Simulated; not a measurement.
# Sb2Ag2Na4, r2SCAN: a self-consistent calculation at fixed positions

Program: an electronic-structure code (development build), plane waves with its own PAW datasets. The cell is a known structure type with other elements put in, then strained and with its atoms displaced. It was generated, and needn't be a real material.

## Input

Lengths are in Å, energies in eV and positions fractional. Keys for the starting density, mixing and convergence are left out.

```yaml
crystal:
  lattice:
    - [4.925378, 3.960193, 0.075097]
    - [4.862028, -3.882459, 0.206192]
    - [-0.177067, 0.101259, -5.965731]
  atoms:
    - { symbol: Sb, position: [0.185713, 0.798013, 0.779245] }
    - { symbol: Sb, position: [0.818179, 0.210428, 0.285405] }
    - { symbol: Ag, position: [0.512181, 0.523898, 0.957483] }
    - { symbol: Ag, position: [0.493576, 0.522692, 0.53407] }
    - { symbol: Na, position: [0.636037, 0.965283, 0.763311] }
    - { symbol: Na, position: [0.351956, 0.029091, 0.279405] }
    - { symbol: Na, position: [0.966152, 0.691194, 0.231151] }
    - { symbol: Na, position: [0.016771, 0.369765, 0.735311] }
kpoints:
  mp_grid: { grid: [3, 3, 3], shift: [0.5, 0.0, 0.5] }
magnetization:
  spin_polarized: false
scf:
  occupations: { method: fermi_dirac }
  lower_state_search: "off"
hamiltonian:
  pseudopotentials: { kind: paw }
  xc: r2scan
basis:
  ecutwfc: 500
```

## Result

- Free energy: -34163.1891 eV per cell, -4270.3986 eV per atom (its zero depends on the PAW datasets)
- Energy extrapolated to zero smearing: -34163.1885 eV per cell
- Valence electrons: 104
- k-points at the start of the run: 14
- Spin: not polarised

Electrons near each atom are the smooth valence density's integral over a sphere (radii in Å: Sb 1.40, Ag 1.40, Na 1.40). The spheres may overlap, only waves up to 11 Å⁻¹ are summed, and the values aren't ionic charges.

| Atom | Electrons |
|---|---|
| Sb 1 | 13.18 |
| Sb 2 | 13.07 |
| Ag 3 | 18.08 |
| Ag 4 | 18.10 |
| Na 5 | 8.19 |
| Na 6 | 8.18 |
| Na 7 | 8.21 |
| Na 8 | 8.23 |

Long-wave Fourier components of the smooth valence density, as the integral over the cell of the density times exp(-iG·r), in electrons:

| h k l | d, Å | Re | Im |
|---|---|---|---|
| 1 0 0 | 6.168 | -17.7 | 0.99 |
| 0 1 0 | 6.063 | -19.3 | 6.67 |
| 0 0 1 | 5.956 | -1.31 | 8.29 |
| 1 1 0 | 4.887 | 33.8 | -5.48 |
| 0 1 -1 | 4.389 | 13.0 | 15.4 |
| 1 0 -1 | 4.306 | -10.6 | 7.26 |
| 1 0 1 | 4.263 | 11.6 | -8.50 |
| 0 1 1 | 4.121 | -13.1 | -2.81 |
| 1 -1 0 | 3.919 | 0.28 | 2.01 |
| 1 1 -1 | 3.892 | -0.20 | -3.70 |
| 1 1 1 | 3.673 | -0.39 | 6.19 |
| 1 -1 1 | 3.327 | -12.2 | -0.46 |
| 1 -1 -1 | 3.223 | 14.0 | -6.54 |
| 2 0 0 | 3.084 | 23.3 | 0.48 |

This state isn't known to be the ground state.
